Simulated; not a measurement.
# Cu4Sb2Be3P3, PBE: a self-consistent calculation at fixed positions

Program: an electronic-structure code (development build), plane waves with its own PAW datasets. The cell is a stack of two films. It was generated, and needn't be a real material.

## Input

Lengths are in Å, energies in eV and positions fractional. Keys for the starting density, mixing and convergence are left out.

```yaml
crystal:
  lattice:
    - [3.825875, -0.020536, 0.080489]
    - [0.020536, -4.038153, 0.171498]
    - [0.296354, -0.631442, 13.544326]
  atoms:
    - { symbol: Cu, position: [0.84035, 0.150202, 0.2444] }
    - { symbol: Cu, position: [0.334437, 0.624463, 0.245415] }
    - { symbol: Sb, position: [0.834014, 0.642413, 0.095932] }
    - { symbol: Sb, position: [0.354921, 0.136994, 0.38926] }
    - { symbol: Cu, position: [0.826814, 0.657445, 0.375293] }
    - { symbol: Cu, position: [0.342931, 0.149203, 0.125757] }
    - { symbol: Be, position: [0.94864, 0.589915, 0.546838] }
    - { symbol: Be, position: [0.443839, 0.114299, 0.712898] }
    - { symbol: Be, position: [0.946763, 0.626816, 0.866356] }
    - { symbol: P, position: [0.436022, 0.643431, 0.615405] }
    - { symbol: P, position: [0.966685, 0.130163, 0.789413] }
    - { symbol: P, position: [0.423535, 0.63307, 0.953792] }
kpoints:
  mp_grid: { grid: [5, 5, 2], shift: [0.5, 0.0, 0.5] }
magnetization:
  spin_polarized: false
scf:
  occupations: { method: fermi_dirac }
  lower_state_search: "off"
hamiltonian:
  pseudopotentials: { kind: paw }
  xc: pbe
basis:
  ecutwfc: 420
```

## Result

- Free energy: -42012.4563 eV per cell, -3501.0380 eV per atom (its zero depends on the PAW datasets)
- Energy extrapolated to zero smearing: -42012.3695 eV per cell
- Valence electrons: 127
- k-points at the start of the run: 25
- Spin: not polarised

Electrons near each atom are the smooth valence density's integral over a sphere (radii in Å: Cu 1.40, Sb 1.40, Be 1.31, P 1.39). The spheres may overlap, only waves up to 11 Å⁻¹ are summed, and the values aren't ionic charges.

| Atom | Electrons |
|---|---|
| Cu 1 | 18.67 |
| Cu 2 | 18.65 |
| Sb 3 | 13.13 |
| Sb 4 | 13.08 |
| Cu 5 | 18.58 |
| Cu 6 | 18.56 |
| Be 7 | 1.80 |
| Be 8 | 1.91 |
| Be 9 | 1.94 |
| P 10 | 4.46 |
| P 11 | 4.52 |
| P 12 | 4.38 |

Long-wave Fourier components of the smooth valence density, as its integral over the cell times exp(-iG·r), in electrons:

| h k l | d, Å | Re | Im |
|---|---|---|---|
| 0 0 1 | 13.496 | 3.10 | -68.4 |
| 0 0 2 | 6.748 | -28.8 | -1.51 |
| 0 0 3 | 4.499 | 0.30 | -7.95 |
| 0 1 0 | 4.026 | -3.42 | 1.81 |
| 0 1 1 | 3.955 | 0.35 | -4.90 |
| 1 0 0 | 3.823 | -3.44 | -0.21 |
| 0 1 -1 | 3.767 | 4.33 | -6.91 |
| 1 0 1 | 3.720 | -1.36 | -3.82 |
| 1 0 -1 | 3.638 | -2.41 | -7.66 |
| 0 1 2 | 3.600 | -13.1 | 2.96 |
| 1 0 2 | 3.388 | -14.1 | 8.76 |
| 0 0 4 | 3.374 | -16.6 | 0.68 |
| 0 1 -2 | 3.330 | 7.06 | 11.5 |
| 1 0 -2 | 3.268 | 9.18 | -6.44 |

This state isn't known to be the ground state.
